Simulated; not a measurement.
# Ta3Ge6, PBE: a self-consistent calculation at fixed positions

Program: an electronic-structure code (development build), plane waves with its own PAW datasets. The cell is strained, with displaced atoms. It was generated, and needn't be a real material.

## Input

Lengths are in Å, energies in eV and positions fractional. Keys for the starting density, mixing and convergence are left out.

```yaml
crystal:
  lattice:
    - [2.621878, 4.432248, -0.124762]
    - [-2.490969, 4.356667, -0.042299]
    - [-0.127237, -0.148822, 7.733186]
  atoms:
    - { symbol: Ta, position: [0.469857, 0.459564, 0.523288] }
    - { symbol: Ta, position: [0.513614, 0.047938, 0.820317] }
    - { symbol: Ta, position: [0.974289, 0.524063, 0.165591] }
    - { symbol: Ge, position: [0.197036, 0.177794, 0.491721] }
    - { symbol: Ge, position: [0.838634, 0.296957, 0.835304] }
    - { symbol: Ge, position: [0.635738, 0.199006, 0.168077] }
    - { symbol: Ge, position: [0.850508, 0.840307, 0.51523] }
    - { symbol: Ge, position: [0.119747, 0.684704, 0.859156] }
    - { symbol: Ge, position: [0.291291, 0.823724, 0.134834] }
kpoints:
  mp_grid: { grid: [4, 4, 3], shift: [0.0, 0.0, 0.5] }
magnetization:
  spin_polarized: false
scf:
  occupations: { method: fermi_dirac }
  lower_state_search: "off"
hamiltonian:
  pseudopotentials: { kind: paw }
  xc: pbe
basis:
  ecutwfc: 420
```

## Result

- Free energy: -55564.8307 eV per cell, -6173.8701 eV per atom (its zero depends on the PAW datasets)
- Energy extrapolated to zero smearing: -55564.7608 eV per cell
- Valence electrons: 123
- k-points at the start of the run: 26
- Spin: not polarised

Electrons near each atom are the smooth valence density's integral over a sphere (radii in Å: Ta 1.40, Ge 1.40). The spheres may overlap, only waves up to 11 Å⁻¹ are summed, and the values aren't ionic charges.

| Atom | Electrons |
|---|---|
| Ta 1 | 11.05 |
| Ta 2 | 11.06 |
| Ta 3 | 10.94 |
| Ge 4 | 12.99 |
| Ge 5 | 13.00 |
| Ge 6 | 12.86 |
| Ge 7 | 12.88 |
| Ge 8 | 13.04 |
| Ge 9 | 12.90 |

Long-wave Fourier components of the smooth valence density, as its integral over the cell times exp(-iG·r), in electrons:

| h k l | d, Å | Re | Im |
|---|---|---|---|
| 0 0 1 | 7.726 | 3.31 | 2.92 |
| 1 0 0 | 4.472 | 5.39 | -1.59 |
| 1 1 0 | 4.391 | 4.20 | 14.5 |
| 0 1 0 | 4.362 | 2.91 | -5.43 |
| 1 0 -1 | 3.952 | 5.09 | -2.74 |
| 1 1 -1 | 3.880 | 13.9 | -1.91 |
| 0 0 2 | 3.863 | 5.82 | -4.14 |
| 0 1 1 | 3.812 | -1.10 | 5.26 |
| 1 0 1 | 3.794 | -2.32 | 5.33 |
| 0 1 -1 | 3.785 | -4.73 | 4.12 |
| 1 1 1 | 3.757 | 7.97 | -3.07 |
| 1 0 -2 | 2.994 | 4.61 | -18.5 |
| 1 1 -2 | 2.956 | -4.34 | 4.65 |
| 0 1 2 | 2.904 | 6.87 | 3.16 |

This state isn't known to be the ground state.
